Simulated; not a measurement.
# Gd2Co2Si2, PBE +U: a self-consistent calculation at fixed positions

Program: an electronic-structure code (development build), plane waves with its own PAW datasets. The cell is a known structure type with other elements put in, at an estimated volume. It was generated, and needn't be a real material.

## Input

Lengths are in Å, energies in eV and positions fractional. Keys for the starting density, mixing and convergence are left out.

```yaml
crystal:
  lattice:
    - [3.93999275, 0.0, 0.0]
    - [0.0, 3.93999275, 0.0]
    - [0.0, 0.0, 7.02448947]
  atoms:
    - { symbol: Gd, position: [0.25, 0.25, 0.661] }
    - { symbol: Gd, position: [0.75, 0.75, 0.339] }
    - { symbol: Co, position: [0.75, 0.25, 0.0] }
    - { symbol: Co, position: [0.25, 0.75, 0.0] }
    - { symbol: Si, position: [0.25, 0.25, 0.22] }
    - { symbol: Si, position: [0.75, 0.75, 0.78] }
kpoints:
  mp_grid: { grid: [5, 5, 3], shift: [0.5, 0.5, 0.0] }
magnetization:
  spin_polarized: true
scf:
  occupations: { method: fermi_dirac }
hamiltonian:
  pseudopotentials: { kind: paw }
  xc: pbe
  hubbard:
    projectors: atomic
    sites:
      - { species: Co, l: d, u_eff: 5.65 }
      - { species: Gd, l: f, u_eff: 3.57 }
basis:
  ecutwfc: 420
```

## Result

- Free energy: -30186.8107 eV per cell, -5031.1351 eV per atom (its zero depends on the PAW datasets)
- Energy extrapolated to zero smearing: -30186.7712 eV per cell
- Valence electrons: 78
- k-points at the start of the run: 38 (the crystal's symmetry wasn't imposed)
- Spin: collinear
- Total spin moment of the cell: about 14.8 μB

Electrons near each atom are the smooth valence density's integral over a sphere (radii in Å: Gd 1.40, Co 1.39, Si 1.40). The spheres may overlap, only waves up to 11 Å⁻¹ are summed, and the values aren't ionic charges. The spin moments are the program's own, from other spheres that don't overlap.

| Atom | Electrons | Spin moment, μB |
|---|---|---|
| Gd 1 | 15.80 | 7.14 |
| Gd 2 | 15.80 | 7.14 |
| Co 3 | 16.60 | 1.83 |
| Co 4 | 16.60 | -1.88 |
| Si 5 | 3.56 | -0.03 |
| Si 6 | 3.56 | -0.03 |

Long-wave Fourier components of the smooth valence density, as its integral over the cell times exp(-iG·r), in electrons:

| h k l | d, Å | Re | Im |
|---|---|---|---|
| 0 0 1 | 7.024 | 16.2 | 0.00 |
| 0 0 2 | 3.512 | 13.5 | 0.00 |
| 0 1 1 | 3.436 | 16.6 | 0.00 |
| 0 1 -1 | 3.436 | -16.6 | 0.00 |
| 1 0 1 | 3.436 | 16.6 | 0.00 |
| 1 0 -1 | 3.436 | -16.6 | 0.00 |
| 1 1 0 | 2.786 | 3.08 | 0.00 |
| 1 -1 0 | 2.786 | -3.08 | 0.00 |
| 0 1 2 | 2.622 | -16.8 | -0.01 |
| 0 1 -2 | 2.622 | 16.8 | -0.01 |
| 1 0 2 | 2.622 | -16.8 | 0.01 |
| 1 0 -2 | 2.622 | 16.8 | 0.01 |
| 1 1 1 | 2.590 | 32.5 | 0.00 |
| 1 1 -1 | 2.590 | 32.5 | 0.00 |

This state isn't known to be the ground state.
